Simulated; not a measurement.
# IrRb2F6, PBE: a self-consistent calculation at fixed positions

Program: an electronic-structure code (development build), plane waves with its own PAW datasets. The cell is a slab in vacuum. It was generated, and needn't be a real material.

## Input

Lengths are in Å, energies in eV and positions fractional. Keys for the starting density, mixing and convergence are left out.

```yaml
crystal:
  lattice:
    - [5.753755, 0.0, 0.0]
    - [2.94309, -6.733553, 0.0]
    - [0.0, 0.0, 12.296033]
  atoms:
    - { symbol: Ir, position: [0.048172, 0.920091, 0.062259] }
    - { symbol: Rb, position: [0.82497, 0.408329, 0.149757] }
    - { symbol: Rb, position: [0.542606, 0.946252, 0.235364] }
    - { symbol: F, position: [0.15166, 0.088404, 0.045509] }
    - { symbol: F, position: [0.356529, 0.354724, 0.201686] }
    - { symbol: F, position: [0.757618, 0.073239, 0.032965] }
    - { symbol: F, position: [0.031619, 0.969573, 0.216156] }
    - { symbol: F, position: [0.899589, 0.73068, 0.085424] }
    - { symbol: F, position: [0.387882, 0.707156, 0.074815] }
kpoints:
  mp_grid: { grid: [4, 3, 1], shift: [0.5, 0.0, 0.0] }
magnetization:
  spin_polarized: false
scf:
  occupations: { method: cold, width: 0.0805 }
  lower_state_search: "off"
hamiltonian:
  pseudopotentials: { kind: paw }
  xc: pbe
basis:
  ecutwfc: 420
```

## Result

- Free energy: -23315.4273 eV per cell, -2590.6030 eV per atom (its zero depends on the PAW datasets)
- Energy extrapolated to zero smearing: -23315.4201 eV per cell
- Valence electrons: 77
- k-points at the start of the run: 6
- Spin: not polarised

Electrons near each atom are the smooth valence density's integral over a sphere (radii in Å: Ir 1.40, Rb 1.40, F 0.96). The spheres may overlap, only waves up to 11 Å⁻¹ are summed, and the values aren't ionic charges.

| Atom | Electrons |
|---|---|
| Ir 1 | 18.40 |
| Rb 2 | 7.47 |
| Rb 3 | 7.46 |
| F 4 | 7.11 |
| F 5 | 6.63 |
| F 6 | 6.99 |
| F 7 | 6.69 |
| F 8 | 6.75 |
| F 9 | 6.71 |

Long-wave Fourier components of the smooth valence density, as its integral over the cell times exp(-iG·r), in electrons:

| h k l | d, Å | Re | Im |
|---|---|---|---|
| 0 0 1 | 12.296 | 50.0 | -45.0 |
| 0 1 0 | 6.734 | 24.9 | 8.01 |
| 0 0 2 | 6.148 | 8.03 | -42.7 |
| 0 1 1 | 5.906 | 20.2 | -2.24 |
| 0 1 -1 | 5.906 | 15.1 | 18.7 |
| 1 1 0 | 5.310 | 16.9 | 2.61 |
| 1 0 0 | 5.272 | 16.1 | -2.32 |
| 1 1 1 | 4.875 | 18.8 | -4.16 |
| 1 1 -1 | 4.875 | 15.2 | 5.64 |
| 1 0 1 | 4.846 | 15.0 | -6.02 |
| 1 0 -1 | 4.846 | 18.4 | 3.68 |
| 0 1 2 | 4.540 | 16.5 | 0.41 |
| 0 1 -2 | 4.540 | 3.00 | 15.5 |
| 0 0 3 | 4.099 | -1.25 | -19.2 |

This state isn't known to be the ground state.
